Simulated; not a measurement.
# Hf4B4Pd4, PBE: a self-consistent calculation at fixed positions

Program: an electronic-structure code (development build), plane waves with its own PAW datasets. The cell is a known structure type with other elements put in, then strained and with its atoms displaced. It was generated, and needn't be a real material.

## Input

Lengths are in Å, energies in eV and positions fractional. Keys for the starting density, mixing and convergence are left out.

```yaml
crystal:
  lattice:
    - [5.857064, -0.07311, 0.13791]
    - [-0.043109, 3.674348, -0.011544]
    - [0.158796, -0.022543, 6.901485]
  atoms:
    - { symbol: Hf, position: [0.010425, 0.269357, 0.189159] }
    - { symbol: Hf, position: [0.496316, 0.711815, 0.71402] }
    - { symbol: Hf, position: [0.511555, 0.309767, 0.322244] }
    - { symbol: Hf, position: [0.981481, 0.816548, 0.825415] }
    - { symbol: B, position: [0.763434, 0.223879, 0.624544] }
    - { symbol: B, position: [0.721534, 0.755426, 0.13357] }
    - { symbol: B, position: [0.245202, 0.275263, 0.875124] }
    - { symbol: B, position: [0.239116, 0.788477, 0.377396] }
    - { symbol: Pd, position: [0.158993, 0.278378, 0.559301] }
    - { symbol: Pd, position: [0.360495, 0.719147, 0.066355] }
    - { symbol: Pd, position: [0.643621, 0.283761, 0.958049] }
    - { symbol: Pd, position: [0.828708, 0.831939, 0.46209] }
kpoints:
  mp_grid: { grid: [3, 5, 3], shift: [0.0, 0.0, 0.5] }
magnetization:
  spin_polarized: false
scf:
  occupations: { method: fermi_dirac }
  lower_state_search: "off"
hamiltonian:
  pseudopotentials: { kind: paw }
  xc: pbe
basis:
  ecutwfc: 420
```

## Result

- Free energy: -91402.6680 eV per cell, -7616.8890 eV per atom (its zero depends on the PAW datasets)
- Energy extrapolated to zero smearing: -91402.5558 eV per cell
- Valence electrons: 188
- k-points at the start of the run: 23
- Spin: not polarised

Electrons near each atom are the smooth valence density's integral over a sphere (radii in Å: Hf 1.40, B 1.15, Pd 1.40). The spheres may overlap, only waves up to 11 Å⁻¹ are summed, and the values aren't ionic charges.

| Atom | Electrons |
|---|---|
| Hf 1 | 24.27 |
| Hf 2 | 24.46 |
| Hf 3 | 24.47 |
| Hf 4 | 24.35 |
| B 5 | 3.26 |
| B 6 | 3.04 |
| B 7 | 3.01 |
| B 8 | 2.91 |
| Pd 9 | 17.91 |
| Pd 10 | 18.09 |
| Pd 11 | 18.07 |
| Pd 12 | 18.08 |

Long-wave Fourier components of the smooth valence density, as its integral over the cell times exp(-iG·r), in electrons:

| h k l | d, Å | Re | Im |
|---|---|---|---|
| 0 0 1 | 6.896 | 3.47 | 0.57 |
| 1 0 0 | 5.851 | -4.00 | 3.13 |
| 1 0 1 | 4.567 | -1.66 | 0.20 |
| 1 0 -1 | 4.363 | 1.51 | -0.77 |
| 0 1 0 | 3.674 | -6.94 | -2.28 |
| 0 0 2 | 3.448 | -13.0 | 3.09 |
| 0 1 -1 | 3.250 | 42.3 | -3.67 |
| 0 1 1 | 3.235 | -47.5 | 12.8 |
| 1 -1 0 | 3.145 | 23.2 | 12.0 |
| 1 1 0 | 3.078 | 18.1 | 3.24 |
| 1 0 2 | 3.033 | -18.4 | -0.83 |
| 2 0 0 | 2.926 | 46.7 | -1.26 |
| 1 0 -2 | 2.912 | 22.1 | 6.34 |
| 1 -1 1 | 2.894 | -27.3 | 4.57 |

This state isn't known to be the ground state.
